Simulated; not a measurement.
# Tl3SbSe4, r2SCAN: a self-consistent calculation at fixed positions

Program: an electronic-structure code (development build), plane waves with its own PAW datasets. The cell is a known structure type with other elements put in, then strained and with its atoms displaced. It was generated, and needn't be a real material.

## Input

Lengths are in Å, energies in eV and positions fractional. Keys for the starting density, mixing and convergence are left out.

```yaml
crystal:
  lattice:
    - [-0.19937, 6.169112, 0.050097]
    - [6.052669, -0.19937, 0.030232]
    - [2.896529, 2.934959, -6.362881]
  atoms:
    - { symbol: Tl, position: [0.522274, 0.472784, 0.011056] }
    - { symbol: Sb, position: [0.985811, 0.016776, 0.010743] }
    - { symbol: Se, position: [0.615951, 0.621554, 0.264554] }
    - { symbol: Se, position: [0.427973, 0.868364, 0.702093] }
    - { symbol: Se, position: [0.121051, 0.100144, 0.329383] }
    - { symbol: Se, position: [0.820034, 0.398294, 0.762189] }
    - { symbol: Tl, position: [0.728513, 0.265247, 0.536628] }
    - { symbol: Tl, position: [0.284563, 0.793139, 0.468337] }
kpoints:
  mp_grid: { grid: [3, 4, 3], shift: [0.0, 0.0, 0.5] }
magnetization:
  spin_polarized: false
scf:
  occupations: { method: fermi_dirac }
  lower_state_search: "off"
hamiltonian:
  pseudopotentials: { kind: paw }
  xc: r2scan
basis:
  ecutwfc: 500
```

## Result

- Free energy: -62783.4182 eV per cell, -7847.9273 eV per atom (its zero depends on the PAW datasets)
- Energy extrapolated to zero smearing: -62783.3455 eV per cell
- Valence electrons: 118
- k-points at the start of the run: 19
- Spin: not polarised

Electrons near each atom are the smooth valence density's integral over a sphere (radii in Å: Tl 1.40, Sb 1.40, Se 1.40). The spheres may overlap, only waves up to 11 Å⁻¹ are summed, and the values aren't ionic charges.

| Atom | Electrons |
|---|---|
| Tl 1 | 11.49 |
| Sb 2 | 12.88 |
| Se 3 | 15.10 |
| Se 4 | 15.19 |
| Se 5 | 15.22 |
| Se 6 | 15.38 |
| Tl 7 | 11.51 |
| Tl 8 | 11.63 |

Long-wave Fourier components of the smooth valence density, as its integral over the cell times exp(-iG·r), in electrons:

| h k l | d, Å | Re | Im |
|---|---|---|---|
| 0 0 1 | 6.402 | -9.08 | -0.15 |
| 1 0 0 | 5.586 | -8.62 | 8.96 |
| 1 0 1 | 5.515 | -4.34 | 4.37 |
| 0 1 0 | 5.487 | 3.33 | 0.03 |
| 0 1 1 | 5.443 | -3.02 | -6.37 |
| 1 -1 0 | 4.461 | 3.85 | -5.97 |
| 1 1 1 | 4.179 | 3.13 | 8.94 |
| 1 -1 -1 | 3.667 | 28.5 | 46.5 |
| 1 -1 1 | 3.653 | 30.2 | -45.0 |
| 1 0 -1 | 3.535 | 13.3 | 11.5 |
| 1 1 0 | 3.529 | 35.2 | -50.3 |
| 0 1 -1 | 3.504 | -10.2 | -0.35 |
| 1 0 2 | 3.481 | 14.9 | 4.30 |
| 1 1 2 | 3.470 | 38.4 | 36.9 |

This state isn't known to be the ground state.
